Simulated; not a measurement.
# YGa4Ti2, PBE: a self-consistent calculation at fixed positions

Program: an electronic-structure code (development build), plane waves with its own PAW datasets. The cell is disordered. It was generated, and needn't be a real material.

## Input

Lengths are in Å, energies in eV and positions fractional. Keys for the starting density, mixing and convergence are left out.

```yaml
crystal:
  lattice:
    - [4.753145, -0.11181, 0.106144]
    - [0.173509, 5.819115, -0.794421]
    - [0.249828, 0.769809, 4.478565]
  atoms:
    - { symbol: "Y", position: [0.339757, 0.361765, 0.530885] }
    - { symbol: Ga, position: [0.199433, 0.134509, 0.057745] }
    - { symbol: Ga, position: [0.879173, 0.077825, 0.482279] }
    - { symbol: Ga, position: [0.53679, 0.850272, 0.170054] }
    - { symbol: Ga, position: [0.622624, 0.750511, 0.66488] }
    - { symbol: Ti, position: [0.744841, 0.36747, 0.000223] }
    - { symbol: Ti, position: [0.105186, 0.740362, 0.884875] }
kpoints:
  mp_grid: { grid: [4, 3, 4], shift: [0.0, 0.0, 0.0] }
magnetization:
  spin_polarized: false
scf:
  occupations: { method: fermi_dirac }
  lower_state_search: "off"
hamiltonian:
  pseudopotentials: { kind: paw }
  xc: pbe
basis:
  ecutwfc: 420
```

## Result

- Free energy: -23978.7913 eV per cell, -3425.5416 eV per atom (its zero depends on the PAW datasets)
- Energy extrapolated to zero smearing: -23978.6789 eV per cell
- Valence electrons: 87
- k-points at the start of the run: 26
- Spin: not polarised

Electrons near each atom are the smooth valence density's integral over a sphere (radii in Å: Y 1.40, Ga 1.40, Ti 1.40). The spheres may overlap, only waves up to 11 Å⁻¹ are summed, and the values aren't ionic charges.

| Atom | Electrons |
|---|---|
| Y 1 | 9.14 |
| Ga 2 | 12.52 |
| Ga 3 | 12.34 |
| Ga 4 | 12.36 |
| Ga 5 | 12.53 |
| Ti 6 | 10.83 |
| Ti 7 | 10.98 |

Long-wave Fourier components of the smooth valence density, as its integral over the cell times exp(-iG·r), in electrons:

| h k l | d, Å | Re | Im |
|---|---|---|---|
| 0 1 0 | 5.872 | 11.6 | 2.82 |
| 1 0 0 | 4.743 | -4.10 | 4.34 |
| 0 0 1 | 4.536 | 8.01 | 2.54 |
| 1 1 0 | 3.691 | -0.87 | -12.2 |
| 1 -1 0 | 3.689 | 10.4 | 10.8 |
| 0 1 1 | 3.654 | -11.1 | -8.33 |
| 0 1 -1 | 3.529 | 7.51 | 10.8 |
| 1 0 1 | 3.404 | 0.27 | -4.43 |
| 1 0 -1 | 3.165 | 4.40 | -12.2 |
| 1 1 1 | 2.981 | -9.98 | -10.7 |
| 0 2 0 | 2.936 | -16.5 | 3.59 |
| 1 -1 1 | 2.911 | -8.74 | -17.6 |
| 1 -1 -1 | 2.815 | -17.7 | -23.2 |
| 1 1 -1 | 2.758 | 3.50 | -16.9 |

This state isn't known to be the ground state.
